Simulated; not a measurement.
# Ca2MnBi4, PBE: a self-consistent calculation at fixed positions

Program: an electronic-structure code (development build), plane waves with its own PAW datasets. The cell is a crystal's, with a point defect. It was generated, and needn't be a real material.

## Input

Lengths are in Å, energies in eV and positions fractional. Keys for the starting density, mixing and convergence are left out.

```yaml
crystal:
  lattice:
    - [4.548858, 0.003197, -0.000337]
    - [0.003197, 4.55864, -0.011675]
    - [-0.00083, -0.028745, 11.188886]
  atoms:
    - { symbol: Ca, position: [0.987915, 0.474746, 0.704411] }
    - { symbol: Ca, position: [0.473077, 0.003684, 0.27038] }
    - { symbol: Mn, position: [0.924693, 0.988077, 0.006221] }
    - { symbol: Bi, position: [0.050753, 0.052529, 0.503593] }
    - { symbol: Bi, position: [0.548825, 0.440341, 0.494158] }
    - { symbol: Bi, position: [0.030541, 0.454264, 0.15571] }
    - { symbol: Bi, position: [0.545963, 0.055707, 0.830539] }
kpoints:
  mp_grid: { grid: [4, 4, 2], shift: [0.0, 0.0, 0.0] }
magnetization:
  spin_polarized: false
scf:
  occupations: { method: fermi_dirac, width: 0.0115 }
  lower_state_search: "off"
hamiltonian:
  pseudopotentials: { kind: paw }
  xc: pbe
basis:
  ecutwfc: 420
```

## Result

- Free energy: -57117.4197 eV per cell, -8159.6314 eV per atom (its zero depends on the PAW datasets)
- Energy extrapolated to zero smearing: -57117.4175 eV per cell
- Valence electrons: 95
- k-points at the start of the run: 20
- Spin: not polarised

Electrons near each atom are the smooth valence density's integral over a sphere (radii in Å: Ca 1.40, Mn 1.40, Bi 1.40). The spheres may overlap, only waves up to 11 Å⁻¹ are summed, and the values aren't ionic charges.

| Atom | Electrons |
|---|---|
| Ca 1 | 8.46 |
| Ca 2 | 8.39 |
| Mn 3 | 14.04 |
| Bi 4 | 12.98 |
| Bi 5 | 12.97 |
| Bi 6 | 12.86 |
| Bi 7 | 12.86 |

Long-wave Fourier components of the smooth valence density, as its integral over the cell times exp(-iG·r), in electrons:

| h k l | d, Å | Re | Im |
|---|---|---|---|
| 0 0 1 | 11.189 | -2.87 | -0.43 |
| 0 0 2 | 5.594 | 12.1 | -3.99 |
| 0 1 0 | 4.559 | 12.5 | -15.1 |
| 1 0 0 | 4.549 | 11.4 | 6.00 |
| 0 1 -1 | 4.229 | 10.6 | 1.48 |
| 1 0 -1 | 4.214 | 16.3 | 9.79 |
| 0 1 1 | 4.214 | 13.8 | 8.68 |
| 1 0 1 | 4.214 | 5.02 | 2.34 |
| 0 0 3 | 3.730 | -19.2 | -2.47 |
| 0 1 -2 | 3.543 | 9.35 | -20.6 |
| 1 0 -2 | 3.530 | 15.2 | 27.7 |
| 1 0 2 | 3.529 | 8.76 | -17.8 |
| 0 1 2 | 3.525 | 9.15 | 16.8 |
| 1 1 0 | 3.222 | -2.20 | 3.01 |

This state isn't known to be the ground state.
